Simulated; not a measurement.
# Nb5Sr2O9, r2SCAN: a self-consistent calculation at fixed positions

Program: an electronic-structure code (development build), plane waves with its own PAW datasets. The cell is strained, with displaced atoms. It was generated, and needn't be a real material.

## Input

Lengths are in Å, energies in eV and positions fractional. Keys for the starting density, mixing and convergence are left out.

```yaml
crystal:
  lattice:
    - [4.231771, 0.093209, -0.010711]
    - [0.093209, 4.25381, 0.010404]
    - [-0.031146, 0.030254, 12.60249]
  atoms:
    - { symbol: Nb, position: [0.039619, 0.488588, 0.493398] }
    - { symbol: Nb, position: [0.501927, 0.987912, 0.495124] }
    - { symbol: Nb, position: [0.511452, 0.497239, 0.329027] }
    - { symbol: Nb, position: [0.480325, 0.514344, 0.671001] }
    - { symbol: Nb, position: [0.510419, 0.472888, 0.999199] }
    - { symbol: Sr, position: [0.003743, 0.032173, 0.177306] }
    - { symbol: Sr, position: [0.965897, 0.984291, 0.836478] }
    - { symbol: O, position: [0.482982, 0.997239, 0.006974] }
    - { symbol: O, position: [0.96348, 0.49403, 0.010899] }
    - { symbol: O, position: [0.515164, 0.520543, 0.164466] }
    - { symbol: O, position: [0.517158, 0.494723, 0.835003] }
    - { symbol: O, position: [0.497156, 0.028465, 0.319083] }
    - { symbol: O, position: [0.00795, 0.495203, 0.325772] }
    - { symbol: O, position: [0.471377, 0.000784, 0.669793] }
    - { symbol: O, position: [0.980087, 0.470383, 0.671866] }
    - { symbol: O, position: [0.036702, 0.998781, 0.497637] }
kpoints:
  mp_grid: { grid: [4, 4, 2], shift: [0.5, 0.0, 0.0] }
magnetization:
  spin_polarized: false
scf:
  occupations: { method: gaussian, width: 0.0165 }
  lower_state_search: "off"
hamiltonian:
  pseudopotentials: { kind: paw }
  xc: r2scan
total_charge: -1
basis:
  ecutwfc: 500
```

## Result

- Free energy: -35051.3788 eV per cell, -2190.7112 eV per atom (its zero depends on the PAW datasets)
- Energy extrapolated to zero smearing: -35051.3779 eV per cell
- Valence electrons: 140
- k-points at the start of the run: 16
- Spin: not polarised

Electrons near each atom are the smooth valence density's integral over a sphere (radii in Å: Nb 1.40, Sr 1.40, O 0.95). The spheres may overlap, only waves up to 11 Å⁻¹ are summed, and the values aren't ionic charges.

| Atom | Electrons |
|---|---|
| Nb 1 | 11.60 |
| Nb 2 | 11.64 |
| Nb 3 | 11.70 |
| Nb 4 | 11.59 |
| Nb 5 | 11.67 |
| Sr 6 | 7.97 |
| Sr 7 | 7.94 |
| O 8 | 5.70 |
| O 9 | 5.73 |
| O 10 | 5.73 |
| O 11 | 5.74 |
| O 12 | 5.77 |
| O 13 | 5.79 |
| O 14 | 5.74 |
| O 15 | 5.73 |
| O 16 | 5.85 |

Long-wave Fourier components of the smooth valence density, as its integral over the cell times exp(-iG·r), in electrons:

| h k l | d, Å | Re | Im |
|---|---|---|---|
| 0 0 1 | 12.602 | -14.2 | -2.22 |
| 0 0 2 | 6.301 | 10.8 | 0.67 |
| 0 1 0 | 4.251 | -20.1 | -3.14 |
| 1 0 0 | 4.229 | -20.5 | -0.94 |
| 0 0 3 | 4.201 | 11.5 | -0.99 |
| 0 1 1 | 4.034 | -6.21 | -1.05 |
| 0 1 -1 | 4.022 | -2.51 | -0.97 |
| 1 0 -1 | 4.015 | -4.58 | 6.59 |
| 1 0 1 | 4.003 | -4.44 | 5.67 |
| 0 1 2 | 3.532 | 4.21 | -0.12 |
| 1 0 -2 | 3.520 | 6.02 | -2.89 |
| 0 1 -2 | 3.516 | 4.08 | -0.43 |
| 1 0 2 | 3.503 | 1.69 | -1.68 |
| 0 0 4 | 3.151 | 14.3 | 0.75 |

This state isn't known to be the ground state.
